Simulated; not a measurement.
# VCl2, r2SCAN: a self-consistent calculation at fixed positions

Program: an electronic-structure code (development build), plane waves with its own PAW datasets. The cell is a known structure type with other elements put in, at an estimated volume. It was generated, and needn't be a real material.

## Input

Lengths are in Å, energies in eV and positions fractional. Keys for the starting density, mixing and convergence are left out.

```yaml
crystal:
  lattice:
    - [0.0, 2.93301, 2.93301]
    - [2.93301, 0.0, 2.93301]
    - [2.93301, 2.93301, 0.0]
  atoms:
    - { symbol: V, position: [0.0, 0.0, 0.0] }
    - { symbol: Cl, position: [0.25, 0.25, 0.25] }
    - { symbol: Cl, position: [0.75, 0.75, 0.75] }
kpoints:
  mp_grid: { grid: [5, 5, 5], shift: [0.0, 0.0, 0.0] }
magnetization:
  spin_polarized: false
scf:
  occupations: { method: fermi_dirac }
  lower_state_search: "off"
hamiltonian:
  pseudopotentials: { kind: paw }
  xc: r2scan
basis:
  ecutwfc: 500
```

## Result

- Free energy: -5086.1329 eV per cell, -1695.3776 eV per atom (its zero depends on the PAW datasets)
- Energy extrapolated to zero smearing: -5086.0379 eV per cell
- Valence electrons: 27
- k-points at the start of the run: 10
- Spin: not polarised

Electrons near each atom are the smooth valence density's integral over a sphere (radii in Å: V 1.40, Cl 1.28). The spheres may overlap, only waves up to 11 Å⁻¹ are summed, and the values aren't ionic charges.

| Atom | Electrons |
|---|---|
| V 1 | 12.00 |
| Cl 2 | 6.39 |
| Cl 3 | 6.39 |

Long-wave Fourier components of the smooth valence density, as the integral over the cell of the density times exp(-iG·r), in electrons:

| h k l | d, Å | Re | Im |
|---|---|---|---|
| 0 0 1 | 3.387 | 9.00 | 0.00 |
| 0 1 0 | 3.387 | 9.00 | 0.00 |
| 1 0 0 | 3.387 | 9.00 | 0.00 |
| 1 1 1 | 3.387 | 9.00 | 0.00 |
| 0 1 1 | 2.933 | 1.41 | 0.00 |
| 1 0 1 | 2.933 | 1.41 | 0.00 |
| 1 1 0 | 2.933 | 1.41 | 0.00 |
| 0 1 -1 | 2.074 | 9.18 | 0.00 |
| 1 0 -1 | 2.074 | 9.18 | 0.00 |
| 1 1 2 | 2.074 | 9.18 | 0.00 |
| 1 -1 0 | 2.074 | 9.18 | 0.00 |
| 1 2 1 | 2.074 | 9.18 | 0.00 |
| 2 1 1 | 2.074 | 9.18 | 0.00 |
| 0 1 2 | 1.769 | 4.91 | 0.00 |

This state isn't known to be the ground state.
